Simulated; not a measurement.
# Sr2H2F2BrYO4Bi2, r2SCAN: a self-consistent calculation at fixed positions

Program: an electronic-structure code (development build), plane waves with its own PAW datasets. The cell is a stack of two films. It was generated, and needn't be a real material.

## Input

Lengths are in Å, energies in eV and positions fractional. Keys for the starting density, mixing and convergence are left out.

```yaml
crystal:
  lattice:
    - [3.671815, 0.008781, -0.009864]
    - [-0.020964, -8.810337, 0.03806]
    - [-0.020283, -0.03278, 7.542485]
  atoms:
    - { symbol: Sr, position: [0.102624, 0.233824, 0.086595] }
    - { symbol: Sr, position: [0.554821, 0.871491, 0.153445] }
    - { symbol: H, position: [0.561031, 0.107319, 0.044707] }
    - { symbol: H, position: [0.041274, 0.99582, 0.235679] }
    - { symbol: F, position: [0.089346, 0.683528, 0.279583] }
    - { symbol: F, position: [0.55179, 0.287778, 0.337458] }
    - { symbol: Br, position: [0.779871, 0.57422, 0.858409] }
    - { symbol: "Y", position: [0.758708, 0.09248, 0.84731] }
    - { symbol: O, position: [0.252722, 0.934144, 0.848451] }
    - { symbol: O, position: [0.74213, 0.94041, 0.564357] }
    - { symbol: O, position: [0.330821, 0.237797, 0.847187] }
    - { symbol: O, position: [0.722799, 0.239506, 0.573412] }
    - { symbol: Bi, position: [0.242369, 0.81646, 0.547676] }
    - { symbol: Bi, position: [0.259425, 0.372165, 0.563875] }
kpoints:
  mp_grid: { grid: [5, 2, 3], shift: [0.5, 0.5, 0.0] }
magnetization:
  spin_polarized: false
scf:
  occupations: { method: fermi_dirac, width: 0.0369 }
  lower_state_search: "off"
hamiltonian:
  pseudopotentials: { kind: paw }
  xc: r2scan
basis:
  ecutwfc: 500
```

## Result

- Free energy: -42514.3045 eV per cell, -3036.7360 eV per atom (its zero depends on the PAW datasets)
- Energy extrapolated to zero smearing: -42514.3045 eV per cell
- Valence electrons: 108
- k-points at the start of the run: 15
- Spin: not polarised

Electrons near each atom are the smooth valence density's integral over a sphere (radii in Å: Sr 1.40, H 0.66, F 0.96, Br 1.40, Y 1.40, O 0.95, Bi 1.40). The spheres may overlap, only waves up to 11 Å⁻¹ are summed, and the values aren't ionic charges.

| Atom | Electrons |
|---|---|
| Sr 1 | 8.51 |
| Sr 2 | 8.11 |
| H 3 | 0.87 |
| H 4 | 0.70 |
| F 5 | 6.70 |
| F 6 | 6.76 |
| Br 7 | 6.06 |
| Y 8 | 9.42 |
| O 9 | 5.65 |
| O 10 | 5.67 |
| O 11 | 5.85 |
| O 12 | 5.70 |
| Bi 13 | 12.68 |
| Bi 14 | 12.72 |

Long-wave Fourier components of the smooth valence density, as its integral over the cell times exp(-iG·r), in electrons:

| h k l | d, Å | Re | Im |
|---|---|---|---|
| 0 1 0 | 8.810 | 14.7 | -10.5 |
| 0 0 1 | 7.542 | -10.7 | 10.9 |
| 0 1 1 | 5.754 | 15.3 | 0.82 |
| 0 1 -1 | 5.705 | 0.53 | -9.03 |
| 0 2 0 | 4.405 | -20.2 | 16.2 |
| 0 2 1 | 3.818 | 8.52 | -10.5 |
| 0 2 -1 | 3.789 | 8.44 | -31.9 |
| 0 0 2 | 3.771 | 6.54 | -3.73 |
| 1 0 0 | 3.672 | -3.97 | -10.6 |
| 0 1 2 | 3.478 | 4.26 | -5.89 |
| 0 1 -2 | 3.456 | -2.53 | -2.89 |
| 1 -1 0 | 3.395 | -8.54 | -0.27 |
| 1 1 0 | 3.384 | 0.88 | 12.9 |
| 1 0 -1 | 3.308 | 2.02 | 6.42 |

This state isn't known to be the ground state.
